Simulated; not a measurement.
# Au5ZnSe, a composed functional: a self-consistent calculation at fixed positions

Program: an electronic-structure code (development build), plane waves with its own PAW datasets. The cell is a known structure type with other elements put in, then strained and with its atoms displaced. It was generated, and needn't be a real material.

## Input

Lengths are in Å, energies in eV and positions fractional. Keys for the starting density, mixing and convergence are left out.

```yaml
crystal:
  lattice:
    - [4.074299, -0.085719, -0.072146]
    - [-0.085719, 4.097436, -0.120546]
    - [-0.126714, -0.211721, 6.947235]
  atoms:
    - { symbol: Au, position: [0.520078, 0.997339, 0.720151] }
    - { symbol: Au, position: [0.960821, 0.543039, 0.750917] }
    - { symbol: Au, position: [0.529066, 0.999198, 0.244632] }
    - { symbol: Au, position: [0.067666, 0.511066, 0.258237] }
    - { symbol: Au, position: [0.98124, 0.931346, 0.976792] }
    - { symbol: Zn, position: [0.468559, 0.513385, 0.974705] }
    - { symbol: Se, position: [0.997019, 0.982922, 0.475755] }
kpoints:
  mp_grid: { grid: [5, 5, 3], shift: [0.5, 0.0, 0.0] }
magnetization:
  spin_polarized: false
scf:
  occupations: { method: fermi_dirac }
  lower_state_search: "off"
hamiltonian:
  pseudopotentials: { kind: paw }
  xc: { exchange: r2scan, correlation: pbesol }
basis:
  ecutwfc: 500
```

## Result

- Free energy: -74697.9680 eV per cell, -10671.1383 eV per atom (its zero depends on the PAW datasets)
- Energy extrapolated to zero smearing: -74697.9332 eV per cell
- Valence electrons: 123
- k-points at the start of the run: 38
- Spin: not polarised

Electrons near each atom are the smooth valence density's integral over a sphere (radii in Å: Au 1.40, Zn 1.40, Se 1.40). The spheres may overlap, only waves up to 11 Å⁻¹ are summed, and the values aren't ionic charges.

| Atom | Electrons |
|---|---|
| Au 1 | 18.09 |
| Au 2 | 18.46 |
| Au 3 | 18.08 |
| Au 4 | 18.08 |
| Au 5 | 18.54 |
| Zn 6 | 11.53 |
| Se 7 | 15.42 |

Long-wave Fourier components of the smooth valence density, as its integral over the cell times exp(-iG·r), in electrons:

| h k l | d, Å | Re | Im |
|---|---|---|---|
| 0 0 1 | 6.934 | 10.0 | 1.75 |
| 0 1 0 | 4.089 | 16.7 | 13.4 |
| 1 0 0 | 4.069 | 16.1 | 2.03 |
| 0 1 -1 | 3.620 | -6.66 | 6.30 |
| 1 0 -1 | 3.569 | 1.86 | 0.02 |
| 0 0 2 | 3.467 | -19.1 | 6.00 |
| 1 0 1 | 3.453 | -13.8 | -0.77 |
| 0 1 1 | 3.432 | -13.5 | 3.61 |
| 1 -1 0 | 2.949 | -14.0 | -0.05 |
| 1 1 0 | 2.824 | -15.0 | 16.8 |
| 1 -1 1 | 2.731 | 19.2 | 1.35 |
| 0 1 -2 | 2.728 | 13.6 | 4.69 |
| 1 -1 -1 | 2.698 | 0.07 | -2.57 |
| 1 0 -2 | 2.690 | 11.6 | -10.8 |

This state isn't known to be the ground state.
